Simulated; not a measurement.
# Pd2Te4, r2SCAN: a self-consistent calculation at fixed positions

Program: an electronic-structure code (development build), plane waves with its own PAW datasets. The cell is a known structure type with other elements put in, at an estimated volume. It was generated, and needn't be a real material.

## Input

Lengths are in Å, energies in eV and positions fractional. Keys for the starting density, mixing and convergence are left out.

```yaml
crystal:
  lattice:
    - [3.973456, 0.0, 0.0]
    - [0.0, 5.425886, 0.0]
    - [0.0, 0.0, 6.446374]
  atoms:
    - { symbol: Pd, position: [0.0, 0.0, 0.0] }
    - { symbol: Pd, position: [0.5, 0.5, 0.5] }
    - { symbol: Te, position: [0.0, 0.22, 0.36] }
    - { symbol: Te, position: [0.5, 0.28, 0.86] }
    - { symbol: Te, position: [0.0, 0.78, 0.64] }
    - { symbol: Te, position: [0.5, 0.72, 0.14] }
kpoints:
  mp_grid: { grid: [5, 4, 3], shift: [0.5, 0.0, 0.0] }
magnetization:
  spin_polarized: false
scf:
  occupations: { method: methfessel_paxton, width: 0.069 }
  lower_state_search: "off"
hamiltonian:
  pseudopotentials: { kind: paw }
  xc: r2scan
basis:
  ecutwfc: 500
```

## Result

- Free energy: -41951.8683 eV per cell, -6991.9781 eV per atom (its zero depends on the PAW datasets)
- Energy extrapolated to zero smearing: -41951.8681 eV per cell
- Valence electrons: 100
- k-points at the start of the run: 18
- Spin: not polarised

Electrons near each atom are the smooth valence density's integral over a sphere (radii in Å: Pd 1.40, Te 1.40). The spheres may overlap, only waves up to 11 Å⁻¹ are summed, and the values aren't ionic charges.

| Atom | Electrons |
|---|---|
| Pd 1 | 17.60 |
| Pd 2 | 17.60 |
| Te 3 | 14.15 |
| Te 4 | 14.15 |
| Te 5 | 14.15 |
| Te 6 | 14.15 |

Long-wave Fourier components of the smooth valence density, as the integral over the cell of the density times exp(-iG·r), in electrons:

| h k l | d, Å | Re | Im |
|---|---|---|---|
| 0 1 1 | 4.151 | 22.8 | 0.00 |
| 0 1 -1 | 4.151 | 22.8 | 0.00 |
| 1 0 1 | 3.382 | -0.81 | 0.00 |
| 1 0 -1 | 3.382 | -0.81 | 0.00 |
| 0 0 2 | 3.223 | 17.2 | 0.00 |
| 1 1 0 | 3.206 | 31.9 | 0.00 |
| 1 -1 0 | 3.206 | 31.9 | 0.00 |
| 1 1 1 | 2.870 | -27.2 | 0.00 |
| 1 1 -1 | 2.870 | 27.2 | 0.00 |
| 1 -1 1 | 2.870 | 27.2 | 0.00 |
| 1 -1 -1 | 2.870 | -27.2 | 0.00 |
| 0 1 2 | 2.771 | 33.6 | 0.00 |
| 0 1 -2 | 2.771 | -33.6 | 0.00 |
| 0 2 0 | 2.713 | -10.5 | 0.00 |

This state isn't known to be the ground state.
